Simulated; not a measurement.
# SrAuSn3, PBE: a self-consistent calculation at fixed positions

Program: an electronic-structure code (development build), plane waves with its own PAW datasets. The cell is a known structure type with other elements put in, then strained and with its atoms displaced. It was generated, and needn't be a real material.

## Input

Lengths are in Å, energies in eV and positions fractional. Keys for the starting density, mixing and convergence are left out.

```yaml
crystal:
  lattice:
    - [-0.004932, 5.045813, -0.004116]
    - [4.925448, -0.004932, 0.024982]
    - [2.432487, 2.525016, -5.329668]
  atoms:
    - { symbol: Sr, position: [0.001603, 0.998907, 0.015819] }
    - { symbol: Au, position: [0.352641, 0.346853, 0.299265] }
    - { symbol: Sn, position: [0.616213, 0.58591, 0.785498] }
    - { symbol: Sn, position: [0.278654, 0.726346, 0.502073] }
    - { symbol: Sn, position: [0.773953, 0.247623, 0.509452] }
kpoints:
  mp_grid: { grid: [4, 4, 4], shift: [0.5, 0.5, 0.5] }
magnetization:
  spin_polarized: false
scf:
  occupations: { method: cold, width: 0.0197 }
  lower_state_search: "off"
hamiltonian:
  pseudopotentials: { kind: paw }
  xc: pbe
basis:
  ecutwfc: 420
```

## Result

- Free energy: -34767.9146 eV per cell, -6953.5829 eV per atom (its zero depends on the PAW datasets)
- Energy extrapolated to zero smearing: -34767.9144 eV per cell
- Valence electrons: 71
- k-points at the start of the run: 32
- Spin: not polarised

Electrons near each atom are the smooth valence density's integral over a sphere (radii in Å: Sr 1.40, Au 1.40, Sn 1.40). The spheres may overlap, only waves up to 11 Å⁻¹ are summed, and the values aren't ionic charges.

| Atom | Electrons |
|---|---|
| Sr 1 | 7.98 |
| Au 2 | 17.98 |
| Sn 3 | 12.37 |
| Sn 4 | 12.37 |
| Sn 5 | 12.36 |

Long-wave Fourier components of the smooth valence density, as its integral over the cell times exp(-iG·r), in electrons:

| h k l | d, Å | Re | Im |
|---|---|---|---|
| 0 0 1 | 5.340 | -18.0 | -4.07 |
| 1 0 1 | 4.565 | -11.1 | 5.53 |
| 1 0 0 | 4.559 | -10.8 | -5.02 |
| 0 1 0 | 4.490 | -12.7 | -7.02 |
| 0 1 1 | 4.455 | -8.11 | 3.76 |
| 1 -1 0 | 3.528 | 9.83 | 2.22 |
| 1 1 1 | 3.521 | 9.50 | 2.47 |
| 1 -1 1 | 2.955 | 19.2 | -8.49 |
| 1 1 0 | 2.948 | 19.2 | 1.92 |
| 1 -1 -1 | 2.932 | 17.1 | 0.10 |
| 1 1 2 | 2.931 | 17.8 | -6.40 |
| 1 0 2 | 2.911 | 18.7 | -4.92 |
| 1 0 -1 | 2.907 | 19.6 | 3.51 |
| 0 1 -1 | 2.899 | 18.3 | 4.73 |

This state isn't known to be the ground state.
